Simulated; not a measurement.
# GeS4WLi2, r2SCAN: a self-consistent calculation at fixed positions

Program: an electronic-structure code (development build), plane waves with its own PAW datasets. The cell is a known structure type with other elements put in, at an estimated volume. It was generated, and needn't be a real material.

## Input

Lengths are in Å, energies in eV and positions fractional. Keys for the starting density, mixing and convergence are left out.

```yaml
crystal:
  lattice:
    - [-3.18795775, 3.18795775, 3.77711079]
    - [3.18795775, -3.18795775, 3.77711079]
    - [3.18795775, 3.18795775, -3.77711079]
  atoms:
    - { symbol: Ge, position: [0.5, 0.5, 0.0] }
    - { symbol: S, position: [0.14205, 0.53335, 0.0] }
    - { symbol: S, position: [0.46665, 0.46665, 0.6087] }
    - { symbol: S, position: [0.53335, 0.14205, 0.0] }
    - { symbol: S, position: [0.85795, 0.85795, 0.3913] }
    - { symbol: W, position: [0.0, 0.0, 0.0] }
    - { symbol: Li, position: [0.75, 0.25, 0.5] }
    - { symbol: Li, position: [0.25, 0.75, 0.5] }
kpoints:
  mp_grid: { grid: [4, 4, 4], shift: [0.0, 0.0, 0.0] }
magnetization:
  spin_polarized: false
scf:
  occupations: { method: fermi_dirac }
  lower_state_search: "off"
hamiltonian:
  pseudopotentials: { kind: paw }
  xc: r2scan
basis:
  ecutwfc: 500
```

## Result

- Free energy: -18734.3528 eV per cell, -2341.7941 eV per atom (its zero depends on the PAW datasets)
- Energy extrapolated to zero smearing: -18734.2955 eV per cell
- Valence electrons: 58
- k-points at the start of the run: 13
- Spin: not polarised

Electrons near each atom are the smooth valence density's integral over a sphere (radii in Å: Ge 1.40, S 1.32, W 1.40, Li 1.40). The spheres may overlap, only waves up to 11 Å⁻¹ are summed, and the values aren't ionic charges.

| Atom | Electrons |
|---|---|
| Ge 1 | 13.70 |
| S 2 | 5.43 |
| S 3 | 5.43 |
| S 4 | 5.43 |
| S 5 | 5.43 |
| W 6 | 11.76 |
| Li 7 | 2.95 |
| Li 8 | 2.95 |

Long-wave Fourier components of the smooth valence density, as its integral over the cell times exp(-iG·r), in electrons:

| h k l | d, Å | Re | Im |
|---|---|---|---|
| 0 1 0 | 4.872 | -4.23 | 0.00 |
| 0 1 -1 | 4.872 | -4.23 | 0.00 |
| 1 0 0 | 4.872 | -4.23 | 0.00 |
| 1 0 -1 | 4.872 | -4.23 | 0.00 |
| 0 0 1 | 4.508 | 18.9 | 0.00 |
| 1 -1 0 | 4.508 | 18.9 | 0.00 |
| 1 1 -1 | 3.777 | 9.03 | 0.00 |
| 1 -1 1 | 3.188 | 12.5 | 0.00 |
| 1 -1 -1 | 3.188 | 12.5 | 0.00 |
| 0 2 -1 | 2.895 | 19.6 | -7.91 |
| 1 1 0 | 2.895 | 19.6 | 7.91 |
| 1 1 -2 | 2.895 | 19.6 | 7.91 |
| 2 0 -1 | 2.895 | 19.6 | -7.91 |
| 0 1 1 | 2.668 | -1.51 | -4.37 |

This state isn't known to be the ground state.
